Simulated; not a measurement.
# Pd3S8P2, PBE: a self-consistent calculation at fixed positions

Program: an electronic-structure code (development build), plane waves with its own PAW datasets. The cell matches entry 1527147 of the Crystallography Open Database, at 1.030 times its volume per atom.

## Input

Lengths are in Å, energies in eV and positions fractional. Keys for the starting density, mixing and convergence are left out.

```yaml
crystal:
  lattice:
    - [6.903847, 0.0, 0.0]
    - [-3.451923, 5.978907, 0.0]
    - [0.0, 0.0, 7.310846]
  atoms:
    - { symbol: Pd, position: [0.5, 0.0, 0.0] }
    - { symbol: Pd, position: [0.0, 0.5, 0.0] }
    - { symbol: Pd, position: [0.5, 0.5, 0.0] }
    - { symbol: S, position: [0.174, 0.826, 0.177] }
    - { symbol: S, position: [0.174, 0.348, 0.177] }
    - { symbol: S, position: [0.652, 0.826, 0.177] }
    - { symbol: S, position: [0.826, 0.174, 0.823] }
    - { symbol: S, position: [0.348, 0.174, 0.823] }
    - { symbol: S, position: [0.826, 0.652, 0.823] }
    - { symbol: P, position: [0.3333, 0.6667, 0.3] }
    - { symbol: P, position: [0.6667, 0.3333, 0.7] }
    - { symbol: S, position: [0.3333, 0.6667, 0.58] }
    - { symbol: S, position: [0.6667, 0.3333, 0.42] }
kpoints:
  mp_grid: { grid: [3, 3, 3], shift: [0.0, 0.0, 0.5] }
magnetization:
  spin_polarized: false
scf:
  occupations: { method: fermi_dirac }
  lower_state_search: "off"
hamiltonian:
  pseudopotentials: { kind: paw }
  xc: pbe
basis:
  ecutwfc: 420
```

## Result

- Free energy: -29649.8305 eV per cell, -2280.7562 eV per atom (its zero depends on the PAW datasets)
- Energy extrapolated to zero smearing: -29649.8292 eV per cell
- Valence electrons: 112
- k-points at the start of the run: 10
- Spin: not polarised

Electrons near each atom are the smooth valence density's integral over a sphere (radii in Å: Pd 1.40, S 1.32, P 1.39). The spheres may overlap, only waves up to 11 Å⁻¹ are summed, and the values aren't ionic charges.

| Atom | Electrons |
|---|---|
| Pd 1 | 17.53 |
| Pd 2 | 17.53 |
| Pd 3 | 17.53 |
| S 4 | 5.50 |
| S 5 | 5.50 |
| S 6 | 5.50 |
| S 7 | 5.50 |
| S 8 | 5.50 |
| S 9 | 5.50 |
| P 10 | 5.39 |
| P 11 | 5.39 |
| S 12 | 5.31 |
| S 13 | 5.31 |

Long-wave Fourier components of the smooth valence density, as its integral over the cell times exp(-iG·r), in electrons:

| h k l | d, Å | Re | Im |
|---|---|---|---|
| 0 0 1 | 7.311 | 51.4 | 0.00 |
| 0 1 0 | 5.979 | -21.3 | 0.00 |
| 1 0 0 | 5.979 | -21.3 | 0.00 |
| 1 -1 0 | 5.979 | -21.4 | 0.00 |
| 0 1 1 | 4.628 | -0.26 | 0.00 |
| 0 1 -1 | 4.628 | -17.6 | 0.00 |
| 1 0 1 | 4.628 | -17.6 | 0.00 |
| 1 0 -1 | 4.628 | -0.26 | 0.00 |
| 1 -1 1 | 4.628 | -0.25 | 0.00 |
| 1 -1 -1 | 4.628 | -17.6 | 0.00 |
| 0 0 2 | 3.655 | 27.7 | 0.00 |
| 1 1 0 | 3.452 | -8.39 | 0.00 |
| 1 -2 0 | 3.452 | -8.39 | 0.00 |
| 2 -1 0 | 3.452 | -8.39 | 0.00 |

This state isn't known to be the ground state.
